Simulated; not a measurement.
# S4SbCu3, a composed functional: a self-consistent calculation at fixed positions

Program: an electronic-structure code (development build), plane waves with its own PAW datasets. The cell matches entry 8104122 of the Crystallography Open Database, at 0.973 times its volume per atom.

## Input

Lengths are in Å, energies in eV and positions fractional. Keys for the starting density, mixing and convergence are left out.

```yaml
crystal:
  lattice:
    - [-2.67075371, 2.67075371, 5.33214435]
    - [2.67075371, -2.67075371, 5.33214435]
    - [2.67075371, 2.67075371, -5.33214435]
  atoms:
    - { symbol: S, position: [0.61685, 0.61685, 0.49154] }
    - { symbol: S, position: [0.38315, 0.87469, 0.0] }
    - { symbol: S, position: [0.12531, 0.12531, 0.50846] }
    - { symbol: S, position: [0.87469, 0.38315, 0.0] }
    - { symbol: Sb, position: [0.0, 0.0, 0.0] }
    - { symbol: Cu, position: [0.25, 0.75, 0.5] }
    - { symbol: Cu, position: [0.75, 0.25, 0.5] }
    - { symbol: Cu, position: [0.5, 0.5, 0.0] }
kpoints:
  mp_grid: { grid: [4, 4, 5], shift: [0.5, 0.5, 0.0] }
magnetization:
  spin_polarized: false
scf:
  occupations: { method: methfessel_paxton, width: 0.016 }
  lower_state_search: "off"
hamiltonian:
  pseudopotentials: { kind: paw }
  xc: { exchange: pbe, correlation: lyp }
basis:
  ecutwfc: 420
```

## Result

- Free energy: -29971.4093 eV per cell, -3746.4262 eV per atom (its zero depends on the PAW datasets)
- Energy extrapolated to zero smearing: -29971.4093 eV per cell
- Valence electrons: 96
- k-points at the start of the run: 26
- Spin: not polarised

Electrons near each atom are the smooth valence density's integral over a sphere (radii in Å: S 1.32, Sb 1.40, Cu 1.40). The spheres may overlap, only waves up to 11 Å⁻¹ are summed, and the values aren't ionic charges.

| Atom | Electrons |
|---|---|
| S 1 | 5.51 |
| S 2 | 5.51 |
| S 3 | 5.51 |
| S 4 | 5.51 |
| Sb 5 | 13.35 |
| Cu 6 | 18.84 |
| Cu 7 | 18.84 |
| Cu 8 | 18.79 |

Long-wave Fourier components of the smooth valence density, as its integral over the cell times exp(-iG·r), in electrons:

| h k l | d, Å | Re | Im |
|---|---|---|---|
| 1 1 -1 | 5.332 | -6.01 | 0.00 |
| 0 1 0 | 4.776 | -5.60 | 0.00 |
| 0 1 -1 | 4.776 | -5.60 | 0.00 |
| 1 0 0 | 4.776 | -5.60 | 0.00 |
| 1 0 -1 | 4.776 | -5.60 | 0.00 |
| 0 0 1 | 3.777 | -5.68 | 0.00 |
| 1 -1 0 | 3.777 | -5.68 | 0.00 |
| 0 2 -1 | 3.082 | 53.2 | 11.0 |
| 1 1 0 | 3.082 | 53.2 | -11.0 |
| 1 1 -2 | 3.082 | 53.2 | -11.0 |
| 2 0 -1 | 3.082 | 53.2 | 11.0 |
| 1 2 -2 | 2.959 | -5.70 | 0.00 |
| 1 2 -1 | 2.959 | -5.70 | 0.00 |
| 2 1 -2 | 2.959 | -5.70 | 0.00 |

This state isn't known to be the ground state.
